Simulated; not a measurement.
# IrCs2F6, LDA: a self-consistent calculation at fixed positions

Program: an electronic-structure code (development build), plane waves with its own PAW datasets. The cell is strained, with displaced atoms. It was generated, and needn't be a real material.

## Input

Lengths are in Å, energies in eV and positions fractional. Keys for the starting density, mixing and convergence are left out.

```yaml
crystal:
  lattice:
    - [6.222077, 0.001134, 0.000491]
    - [-3.110056, 5.387011, 6.5e-05]
    - [0.000394, 0.000288, 4.991823]
  atoms:
    - { symbol: Ir, position: [0.951457, 0.01762, 0.477469] }
    - { symbol: Cs, position: [0.671355, 0.316323, 0.196726] }
    - { symbol: Cs, position: [0.34504, 0.677884, 0.815123] }
    - { symbol: F, position: [0.148099, 0.31065, 0.328298] }
    - { symbol: F, position: [0.697966, 0.826794, 0.300906] }
    - { symbol: F, position: [0.159918, 0.842051, 0.28108] }
    - { symbol: F, position: [0.312865, 0.147653, 0.693755] }
    - { symbol: F, position: [0.862656, 0.704, 0.715246] }
    - { symbol: F, position: [0.855533, 0.155529, 0.715931] }
kpoints:
  mp_grid: { grid: [4, 4, 4], shift: [0.0, 0.0, 0.5] }
magnetization:
  spin_polarized: true
  magnetic_field: 355.74
scf:
  occupations: { method: fermi_dirac }
hamiltonian:
  pseudopotentials: { kind: paw }
  xc: lda
basis:
  ecutwfc: 420
```

## Result

- Free energy: -27434.6305 eV per cell, -3048.2923 eV per atom (its zero depends on the PAW datasets)
- Energy extrapolated to zero smearing: -27434.5529 eV per cell
- Valence electrons: 77
- k-points at the start of the run: 32
- Spin: collinear
- Total spin moment of the cell: about 1.0 μB

Electrons near each atom are the smooth valence density's integral over a sphere (radii in Å: Ir 1.40, Cs 1.40, F 0.96). The spheres may overlap, only waves up to 11 Å⁻¹ are summed, and the values aren't ionic charges. The spin moments are the program's own, from other spheres that don't overlap.

| Atom | Electrons | Spin moment, μB |
|---|---|---|
| Ir 1 | 17.48 | 0.33 |
| Cs 2 | 6.67 | 0.00 |
| Cs 3 | 6.67 | 0.00 |
| F 4 | 6.80 | 0.05 |
| F 5 | 6.91 | 0.10 |
| F 6 | 6.60 | 0.01 |
| F 7 | 6.61 | 0.04 |
| F 8 | 6.63 | 0.03 |
| F 9 | 6.84 | 0.05 |

Long-wave Fourier components of the smooth valence density, as its integral over the cell times exp(-iG·r), in electrons:

| h k l | d, Å | Re | Im |
|---|---|---|---|
| 1 0 0 | 5.389 | 18.0 | 3.79 |
| 0 1 0 | 5.388 | 18.5 | -0.73 |
| 1 -1 0 | 5.387 | 15.9 | 5.14 |
| 0 0 1 | 4.992 | -20.4 | -1.41 |
| 1 0 1 | 3.663 | -15.4 | -3.34 |
| 0 1 1 | 3.662 | -13.0 | 2.32 |
| 1 0 -1 | 3.662 | -14.2 | -0.99 |
| 1 -1 1 | 3.662 | -13.9 | -5.95 |
| 1 -1 -1 | 3.662 | -17.1 | -4.41 |
| 0 1 -1 | 3.662 | -15.9 | 3.59 |
| 1 1 0 | 3.111 | 6.09 | 1.63 |
| 2 -1 0 | 3.111 | 3.54 | 8.28 |
| 1 -2 0 | 3.110 | 4.15 | 2.40 |
| 2 0 0 | 2.695 | -8.33 | 6.33 |

This state isn't known to be the ground state.
